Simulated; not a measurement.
# Ni2TaO3, PBE +U with spin-orbit coupling: a self-consistent calculation at fixed positions

Program: an electronic-structure code (development build), plane waves with its own PAW datasets. The cell is a known structure type with other elements put in, at an estimated volume. It was generated, and needn't be a real material.

## Input

Lengths are in Å, energies in eV and positions fractional. Keys for the starting density, mixing and convergence are left out.

```yaml
crystal:
  lattice:
    - [2.626813, 4.549773, 0.0]
    - [-2.626813, 4.549773, 0.0]
    - [0.0, 0.0, 3.532696]
  atoms:
    - { symbol: Ni, position: [0.3333, 0.3334, 0.5], spin: 2, spin_axis: [0.06666, -0.96517, -0.25301] }
    - { symbol: Ni, position: [0.6666, 0.6667, 0.5], spin: 2, spin_axis: [0.06666, -0.96517, -0.25301] }
    - { symbol: Ta, position: [0.0, 0.0, 0.0] }
    - { symbol: O, position: [0.5, 0.5, 0.0] }
    - { symbol: O, position: [0.5, 0.0, 0.0] }
    - { symbol: O, position: [0.0, 0.5, 0.0] }
kpoints:
  mp_grid: { grid: [4, 4, 5], shift: [0.0, 0.0, 0.5] }
magnetization:
  noncollinear: true
  spin_orbit: true
scf:
  occupations: { method: methfessel_paxton, width: 0.231 }
hamiltonian:
  pseudopotentials: { kind: paw_fr }
  xc: pbe
  hubbard:
    projectors: all-electron-ortho-atomic
    sites: [{ species: Ni, l: d, u: 2.04, j: 0.65 }]
total_charge: 2
basis:
  ecutwfc: 420
```

## Result

- Free energy: -23347.6550 eV per cell, -3891.2758 eV per atom (its zero depends on the PAW datasets)
- Energy extrapolated to zero smearing: -23347.6572 eV per cell
- Valence electrons: 65
- k-points at the start of the run: 80
- Spin: spinor wavefunctions
- Total spin moment of the cell: about (0.0, -0.5, -0.1) μB

Electrons near each atom are the smooth valence density's integral over a sphere (radii in Å: Ni 1.38, Ta 1.40, O 0.95). The spheres may overlap, only waves up to 11 Å⁻¹ are summed, and the values aren't ionic charges. The spin moments are the program's own, under a smooth weight round each atom that overlaps its neighbours', so an atom can show some of a neighbour's spin and they needn't add up to the total.

| Atom | Electrons | Spin moment (x, y, z), μB |
|---|---|---|
| Ni 1 | 16.65 | -0.02, 0.23, -1.53 |
| Ni 2 | 16.65 | 0.04, -0.62, 1.42 |
| Ta 3 | 9.97 | -0.01, 0.14, 0.14 |
| O 4 | 5.34 | 0.01, -0.12, -0.07 |
| O 5 | 5.34 | 0.01, -0.12, -0.07 |
| O 6 | 5.34 | 0.01, -0.12, -0.07 |

Eigenvalues of the Hubbard occupation matrices (spin and orbital together):

- Ni 1 3d: 0.21 0.21 0.95 0.96 0.98 0.98 0.98 0.98 0.99 0.99
- Ni 2 3d: 0.20 0.20 0.95 0.96 0.98 0.98 0.98 0.98 0.99 0.99

Long-wave Fourier components of the smooth valence density, as its integral over the cell times exp(-iG·r), in electrons:

| h k l | d, Å | Re | Im |
|---|---|---|---|
| 0 1 0 | 4.550 | -11.9 | 0.00 |
| 1 0 0 | 4.550 | -11.9 | -0.01 |
| 1 1 0 | 4.550 | -11.8 | 0.00 |
| 0 0 1 | 3.533 | -6.89 | 0.00 |
| 0 1 1 | 2.790 | 14.4 | 0.00 |
| 0 1 -1 | 2.790 | 14.4 | 0.00 |
| 1 0 1 | 2.790 | 14.4 | 0.00 |
| 1 0 -1 | 2.790 | 14.4 | 0.01 |
| 1 1 1 | 2.790 | 14.4 | 0.00 |
| 1 1 -1 | 2.790 | 14.4 | 0.00 |
| 1 -1 0 | 2.627 | 26.4 | 0.02 |
| 1 2 0 | 2.627 | 26.4 | -0.01 |
| 2 1 0 | 2.627 | 26.4 | 0.01 |
| 0 2 0 | 2.275 | 3.25 | 0.01 |

This state isn't known to be the ground state.
